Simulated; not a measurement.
# Sr2CuO6VF, a composed functional: a self-consistent calculation at fixed positions

Program: an electronic-structure code (development build), plane waves with its own PAW datasets. The cell is a crystal's, with a point defect. It was generated, and needn't be a real material.

## Input

Lengths are in Å, energies in eV and positions fractional. Keys for the starting density, mixing and convergence are left out.

```yaml
crystal:
  lattice:
    - [-0.172314, 5.513594, -0.012852]
    - [5.597527, -0.172314, -0.02385]
    - [2.731092, 2.680601, -4.397294]
  atoms:
    - { symbol: Sr, position: [0.738312, 0.22832, 0.509149] }
    - { symbol: Sr, position: [0.259606, 0.777094, 0.488558] }
    - { symbol: Cu, position: [0.980191, 0.004698, 0.024196] }
    - { symbol: O, position: [0.275436, 0.285591, 0.455954] }
    - { symbol: O, position: [0.717387, 0.731821, 0.555074] }
    - { symbol: V, position: [0.489496, 0.494519, 0.987714] }
    - { symbol: O, position: [0.211411, 0.29297, 0.995968] }
    - { symbol: O, position: [0.287697, 0.789733, 0.001928] }
    - { symbol: O, position: [0.773524, 0.712154, 0.025568] }
    - { symbol: O, position: [0.699404, 0.225282, 0.01629] }
    - { symbol: F, position: [0.586627, 0.829781, 0.012482] }
kpoints:
  mp_grid: { grid: [4, 4, 4], shift: [0.0, 0.0, 0.0] }
magnetization:
  spin_polarized: false
scf:
  occupations: { method: methfessel_paxton, width: 0.0253 }
  lower_state_search: "off"
hamiltonian:
  pseudopotentials: { kind: paw }
  xc:
    exchange: { pbe: { weight: 1.0, kappa: 0.849, mu: 0.1108 } }
    correlation: lyp
basis:
  ecutwfc: 420
```

## Result

- Free energy: -20561.0090 eV per cell, -1869.1826 eV per atom (its zero depends on the PAW datasets)
- Energy extrapolated to zero smearing: -20561.0089 eV per cell
- Valence electrons: 95
- k-points at the start of the run: 36
- Spin: not polarised

Electrons near each atom are the smooth valence density's integral over a sphere (radii in Å: Sr 1.40, Cu 1.40, O 0.95, V 1.40, F 0.96). The spheres may overlap, only waves up to 11 Å⁻¹ are summed, and the values aren't ionic charges.

| Atom | Electrons |
|---|---|
| Sr 1 | 8.02 |
| Sr 2 | 8.03 |
| Cu 3 | 18.94 |
| O 4 | 5.56 |
| O 5 | 5.61 |
| V 6 | 13.29 |
| O 7 | 5.65 |
| O 8 | 5.63 |
| O 9 | 6.07 |
| O 10 | 5.62 |
| F 11 | 7.17 |

Long-wave Fourier components of the smooth valence density, as its integral over the cell times exp(-iG·r), in electrons:

| h k l | d, Å | Re | Im |
|---|---|---|---|
| 0 1 1 | 4.730 | 6.73 | 0.97 |
| 0 1 0 | 4.693 | 9.07 | 4.29 |
| 1 0 1 | 4.672 | 0.68 | 1.53 |
| 1 0 0 | 4.651 | -2.74 | 4.25 |
| 0 0 1 | 4.379 | 30.0 | -3.24 |
| 1 -1 0 | 4.050 | 22.7 | 8.82 |
| 1 1 1 | 3.806 | 17.7 | -2.57 |
| 1 -1 -1 | 2.977 | 21.7 | 8.11 |
| 1 -1 1 | 2.969 | 22.0 | 5.64 |
| 1 1 2 | 2.886 | 16.8 | -1.94 |
| 1 1 0 | 2.859 | 17.0 | -0.47 |
| 0 2 1 | 2.795 | 20.2 | 3.20 |
| 2 0 1 | 2.753 | 25.3 | -1.74 |
| 0 1 2 | 2.597 | 12.5 | -2.70 |

This state isn't known to be the ground state.
